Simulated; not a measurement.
# Rb2MoCl6Na, PBE: a self-consistent calculation at fixed positions

Program: an electronic-structure code (development build), plane waves with its own PAW datasets. The cell is a known structure type with other elements put in, at an estimated volume. It was generated, and needn't be a real material.

## Input

Lengths are in Å, energies in eV and positions fractional. Keys for the starting density, mixing and convergence are left out.

```yaml
crystal:
  lattice:
    - [0.0, 5.198062, 5.198062]
    - [5.198062, 0.0, 5.198062]
    - [5.198062, 5.198062, 0.0]
  atoms:
    - { symbol: Rb, position: [0.75, 0.75, 0.75] }
    - { symbol: Rb, position: [0.25, 0.25, 0.25] }
    - { symbol: Mo, position: [0.5, 0.5, 0.5] }
    - { symbol: Cl, position: [0.26496, 0.73504, 0.73504] }
    - { symbol: Cl, position: [0.73504, 0.26496, 0.73504] }
    - { symbol: Cl, position: [0.73504, 0.26496, 0.26496] }
    - { symbol: Cl, position: [0.26496, 0.73504, 0.26496] }
    - { symbol: Cl, position: [0.73504, 0.73504, 0.26496] }
    - { symbol: Cl, position: [0.26496, 0.26496, 0.73504] }
    - { symbol: Na, position: [0.0, 0.0, 0.0] }
kpoints:
  mp_grid: { grid: [3, 3, 3], shift: [0.0, 0.0, 0.0] }
magnetization:
  spin_polarized: false
scf:
  occupations: { method: fermi_dirac, width: 0.1017 }
  lower_state_search: "off"
hamiltonian:
  pseudopotentials: { kind: paw }
  xc: pbe
basis:
  ecutwfc: 420
```

## Result

- Free energy: -19468.4726 eV per cell, -1946.8473 eV per atom (its zero depends on the PAW datasets)
- Energy extrapolated to zero smearing: -19468.2882 eV per cell
- Valence electrons: 83
- k-points at the start of the run: 4
- Spin: not polarised

Electrons near each atom are the smooth valence density's integral over a sphere (radii in Å: Rb 1.40, Mo 1.40, Cl 1.28, Na 1.40). The spheres may overlap, only waves up to 11 Å⁻¹ are summed, and the values aren't ionic charges.

| Atom | Electrons |
|---|---|
| Rb 1 | 7.43 |
| Rb 2 | 7.43 |
| Mo 3 | 12.51 |
| Cl 4 | 6.25 |
| Cl 5 | 6.25 |
| Cl 6 | 6.25 |
| Cl 7 | 6.25 |
| Cl 8 | 6.25 |
| Cl 9 | 6.25 |
| Na 10 | 8.27 |

Long-wave Fourier components of the smooth valence density, as its integral over the cell times exp(-iG·r), in electrons:

| h k l | d, Å | Re | Im |
|---|---|---|---|
| 0 0 1 | 6.002 | -7.03 | 0.00 |
| 0 1 0 | 6.002 | -7.03 | 0.00 |
| 1 0 0 | 6.002 | -7.03 | 0.00 |
| 1 1 1 | 6.002 | -7.03 | 0.00 |
| 0 1 1 | 5.198 | 17.2 | 0.00 |
| 1 0 1 | 5.198 | 17.2 | 0.00 |
| 1 1 0 | 5.198 | 17.2 | 0.00 |
| 0 1 -1 | 3.676 | 17.9 | 0.00 |
| 1 0 -1 | 3.676 | 17.9 | 0.00 |
| 1 1 2 | 3.676 | 17.9 | 0.00 |
| 1 2 1 | 3.676 | 17.9 | 0.00 |
| 1 -1 0 | 3.676 | 17.9 | 0.00 |
| 2 1 1 | 3.676 | 17.9 | 0.00 |
| 0 1 2 | 3.135 | -0.54 | 0.00 |

This state isn't known to be the ground state.
